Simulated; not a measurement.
# V2Cl2O2, PBE +U: a self-consistent calculation at fixed positions

Program: an electronic-structure code (development build), plane waves with its own PAW datasets. The cell is strained, with displaced atoms. It was generated, and needn't be a real material.

## Input

Lengths are in Å, energies in eV and positions fractional. Keys for the starting density, mixing and convergence are left out.

```yaml
crystal:
  lattice:
    - [3.771875, -0.055516, 0.011848]
    - [-0.048466, 3.300938, -0.023814]
    - [0.024792, -0.057082, 8.012276]
  atoms:
    - { symbol: V, position: [0.026103, 0.479448, 0.126371] }
    - { symbol: V, position: [0.487294, 0.980292, 0.894362] }
    - { symbol: Cl, position: [0.9803, 0.047292, 0.32737] }
    - { symbol: Cl, position: [0.471966, 0.511051, 0.688614] }
    - { symbol: O, position: [0.989099, 0.008111, 0.937091] }
    - { symbol: O, position: [0.526161, 0.475255, 0.055372] }
kpoints:
  mp_grid: { grid: [5, 6, 3], shift: [0.5, 0.5, 0.0] }
magnetization:
  spin_polarized: true
scf:
  occupations: { method: fermi_dirac }
hamiltonian:
  pseudopotentials: { kind: paw }
  xc: pbe
  hubbard:
    projectors: all-electron-ortho-atomic
    sites: [{ species: V, l: d, u_eff: 1.19 }]
basis:
  ecutwfc: 420
```

## Result

- Free energy: -9122.4490 eV per cell, -1520.4082 eV per atom (its zero depends on the PAW datasets)
- Energy extrapolated to zero smearing: -9122.4175 eV per cell
- Valence electrons: 52
- k-points at the start of the run: 45
- Spin: collinear
- Total spin moment of the cell: about 4.0 μB

Electrons near each atom are the smooth valence density's integral over a sphere (radii in Å: V 1.40, Cl 1.28, O 0.95). The spheres may overlap, only waves up to 11 Å⁻¹ are summed, and the values aren't ionic charges. The spin moments are the program's own, from other spheres that don't overlap.

| Atom | Electrons | Spin moment, μB |
|---|---|---|
| V 1 | 12.56 | 1.60 |
| V 2 | 12.76 | 1.39 |
| Cl 3 | 6.32 | -0.01 |
| Cl 4 | 6.30 | -0.01 |
| O 5 | 5.75 | -0.03 |
| O 6 | 5.76 | -0.01 |

Long-wave Fourier components of the smooth valence density, as its integral over the cell times exp(-iG·r), in electrons:

| h k l | d, Å | Re | Im |
|---|---|---|---|
| 0 0 1 | 8.011 | 23.2 | -0.61 |
| 0 0 2 | 4.006 | 3.58 | 0.64 |
| 1 0 0 | 3.771 | 0.02 | -1.37 |
| 1 0 1 | 3.419 | -0.58 | -16.2 |
| 1 0 -1 | 3.404 | -1.89 | 15.2 |
| 0 1 0 | 3.300 | -0.14 | -1.93 |
| 0 1 -1 | 3.066 | 3.17 | -8.28 |
| 0 1 1 | 3.036 | -2.31 | 7.41 |
| 1 0 2 | 2.754 | -2.91 | -4.23 |
| 1 0 -2 | 2.737 | -0.74 | 5.81 |
| 0 0 3 | 2.671 | 0.51 | 1.09 |
| 0 1 -2 | 2.565 | 3.38 | -23.7 |
| 0 1 2 | 2.529 | 0.82 | 23.2 |
| 1 -1 0 | 2.520 | -1.59 | 3.37 |

This state isn't known to be the ground state.
